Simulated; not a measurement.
# K2IF6, r2SCAN: a self-consistent calculation at fixed positions

Program: an electronic-structure code (development build), plane waves with its own PAW datasets. The cell is a known structure type with other elements put in, then strained and with its atoms displaced. It was generated, and needn't be a real material.

## Input

Lengths are in Å, energies in eV and positions fractional. Keys for the starting density, mixing and convergence are left out.

```yaml
crystal:
  lattice:
    - [0.018415, 4.24008, 4.245966]
    - [4.255809, 0.031854, 4.232527]
    - [4.332581, 4.303413, -0.044918]
  atoms:
    - { symbol: K, position: [0.237236, 0.245371, 0.261875] }
    - { symbol: K, position: [0.754645, 0.752342, 0.740599] }
    - { symbol: I, position: [0.005944, 0.983355, 0.998078] }
    - { symbol: F, position: [0.781959, 0.223398, 0.208817] }
    - { symbol: F, position: [0.178135, 0.796151, 0.213592] }
    - { symbol: F, position: [0.222319, 0.785698, 0.785469] }
    - { symbol: F, position: [0.814732, 0.194892, 0.796434] }
    - { symbol: F, position: [0.205008, 0.22408, 0.768055] }
    - { symbol: F, position: [0.797436, 0.783213, 0.205481] }
kpoints:
  mp_grid: { grid: [4, 4, 4], shift: [0.5, 0.5, 0.5] }
magnetization:
  spin_polarized: false
scf:
  occupations: { method: fermi_dirac, width: 0.0116 }
  lower_state_search: "off"
hamiltonian:
  pseudopotentials: { kind: paw }
  xc: r2scan
basis:
  ecutwfc: 500
```

## Result

- Free energy: -15461.8082 eV per cell, -1717.9787 eV per atom (its zero depends on the PAW datasets)
- Energy extrapolated to zero smearing: -15461.8070 eV per cell
- Valence electrons: 77
- k-points at the start of the run: 32
- Spin: not polarised

Electrons near each atom are the smooth valence density's integral over a sphere (radii in Å: K 1.40, I 1.40, F 0.96). The spheres may overlap, only waves up to 11 Å⁻¹ are summed, and the values aren't ionic charges.

| Atom | Electrons |
|---|---|
| K 1 | 7.82 |
| K 2 | 7.82 |
| I 3 | 18.52 |
| F 4 | 6.81 |
| F 5 | 7.02 |
| F 6 | 6.90 |
| F 7 | 7.00 |
| F 8 | 6.84 |
| F 9 | 6.92 |

Long-wave Fourier components of the smooth valence density, as its integral over the cell times exp(-iG·r), in electrons:

| h k l | d, Å | Re | Im |
|---|---|---|---|
| 0 0 1 | 4.999 | 21.2 | 0.33 |
| 1 1 1 | 4.929 | 24.3 | 1.09 |
| 1 0 0 | 4.901 | 25.2 | -0.41 |
| 0 1 0 | 4.881 | 22.1 | 1.21 |
| 0 1 1 | 4.284 | 13.1 | 2.22 |
| 1 1 0 | 4.261 | 13.4 | 0.79 |
| 1 0 1 | 4.255 | 14.9 | 0.55 |
| 1 1 2 | 3.053 | 12.5 | 2.70 |
| 1 0 -1 | 3.042 | 11.2 | 1.63 |
| 0 1 -1 | 3.022 | 11.7 | 1.06 |
| 1 2 1 | 3.001 | 11.0 | 2.79 |
| 2 1 1 | 3.000 | 14.0 | -0.28 |
| 1 -1 0 | 2.986 | 12.5 | -1.11 |
| 0 1 2 | 2.608 | 7.43 | 1.35 |

This state isn't known to be the ground state.
